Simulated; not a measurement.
# Li4Zn2Sn2Se8, PBE: a self-consistent calculation at fixed positions

Program: an electronic-structure code (development build), plane waves with its own PAW datasets. The cell is disordered. It was generated, and needn't be a real material.

## Input

Lengths are in Å, energies in eV and positions fractional. Keys for the starting density, mixing and convergence are left out.

```yaml
crystal:
  lattice:
    - [7.006896, -1.121573, 0.387699]
    - [-0.05312, 8.41931, 2.401549]
    - [-0.289627, -0.609538, 6.776197]
  atoms:
    - { symbol: Li, position: [0.633383, 0.653721, 0.764328] }
    - { symbol: Li, position: [0.673361, 0.905639, 0.019174] }
    - { symbol: Li, position: [0.339069, 0.389246, 0.676753] }
    - { symbol: Li, position: [0.964975, 0.542282, 0.571948] }
    - { symbol: Zn, position: [0.198291, 0.485658, 0.227893] }
    - { symbol: Zn, position: [0.416003, 0.740154, 0.398656] }
    - { symbol: Sn, position: [0.69927, 0.311384, 0.931717] }
    - { symbol: Sn, position: [0.063002, 0.823312, 0.174383] }
    - { symbol: Se, position: [0.961704, 0.197917, 0.645694] }
    - { symbol: Se, position: [0.903536, 0.114463, 0.252762] }
    - { symbol: Se, position: [0.276071, 0.039606, 0.806462] }
    - { symbol: Se, position: [0.978685, 0.878787, 0.595039] }
    - { symbol: Se, position: [0.612283, 0.99527, 0.57922] }
    - { symbol: Se, position: [0.465006, 0.258652, 0.328604] }
    - { symbol: Se, position: [0.734467, 0.550432, 0.21084] }
    - { symbol: Se, position: [0.231706, 0.694453, 0.833455] }
kpoints:
  mp_grid: { grid: [3, 2, 3], shift: [0.5, 0.0, 0.5] }
magnetization:
  spin_polarized: false
scf:
  occupations: { method: fermi_dirac, width: 0.014 }
  lower_state_search: "off"
hamiltonian:
  pseudopotentials: { kind: paw }
  xc: pbe
basis:
  ecutwfc: 420
```

## Result

- Free energy: -63258.5196 eV per cell, -3953.6575 eV per atom (its zero depends on the PAW datasets)
- Energy extrapolated to zero smearing: -63258.5137 eV per cell
- Valence electrons: 192
- k-points at the start of the run: 10
- Spin: not polarised

Electrons near each atom are the smooth valence density's integral over a sphere (radii in Å: Li 1.40, Zn 1.40, Sn 1.40, Se 1.40). The spheres may overlap, only waves up to 11 Å⁻¹ are summed, and the values aren't ionic charges.

| Atom | Electrons |
|---|---|
| Li 1 | 2.41 |
| Li 2 | 2.32 |
| Li 3 | 2.37 |
| Li 4 | 2.42 |
| Zn 5 | 10.82 |
| Zn 6 | 10.87 |
| Sn 7 | 12.00 |
| Sn 8 | 12.04 |
| Se 9 | 14.77 |
| Se 10 | 14.74 |
| Se 11 | 14.71 |
| Se 12 | 14.77 |
| Se 13 | 14.68 |
| Se 14 | 14.71 |
| Se 15 | 14.77 |
| Se 16 | 14.82 |

Long-wave Fourier components of the smooth valence density, as the integral over the cell of the density times exp(-iG·r), in electrons:

| h k l | d, Å | Re | Im |
|---|---|---|---|
| 0 1 0 | 8.503 | 21.5 | -0.78 |
| 1 0 0 | 7.023 | 13.1 | -0.89 |
| 0 0 1 | 6.679 | -16.4 | -6.13 |
| 1 -1 0 | 5.865 | -10.0 | -5.60 |
| 0 1 1 | 5.827 | -24.7 | 29.2 |
| 1 1 0 | 5.054 | 36.3 | 8.52 |
| 1 0 1 | 4.978 | 16.3 | -0.89 |
| 0 1 -1 | 4.820 | -18.7 | -26.0 |
| 1 0 -1 | 4.713 | -11.8 | -9.52 |
| 1 -1 -1 | 4.612 | -7.29 | -8.40 |
| 1 1 1 | 4.367 | 23.8 | -10.5 |
| 0 2 0 | 4.251 | -7.62 | -11.1 |
| 1 -1 1 | 4.228 | -12.1 | -38.0 |
| 0 2 1 | 3.948 | -0.62 | -3.40 |

This state isn't known to be the ground state.
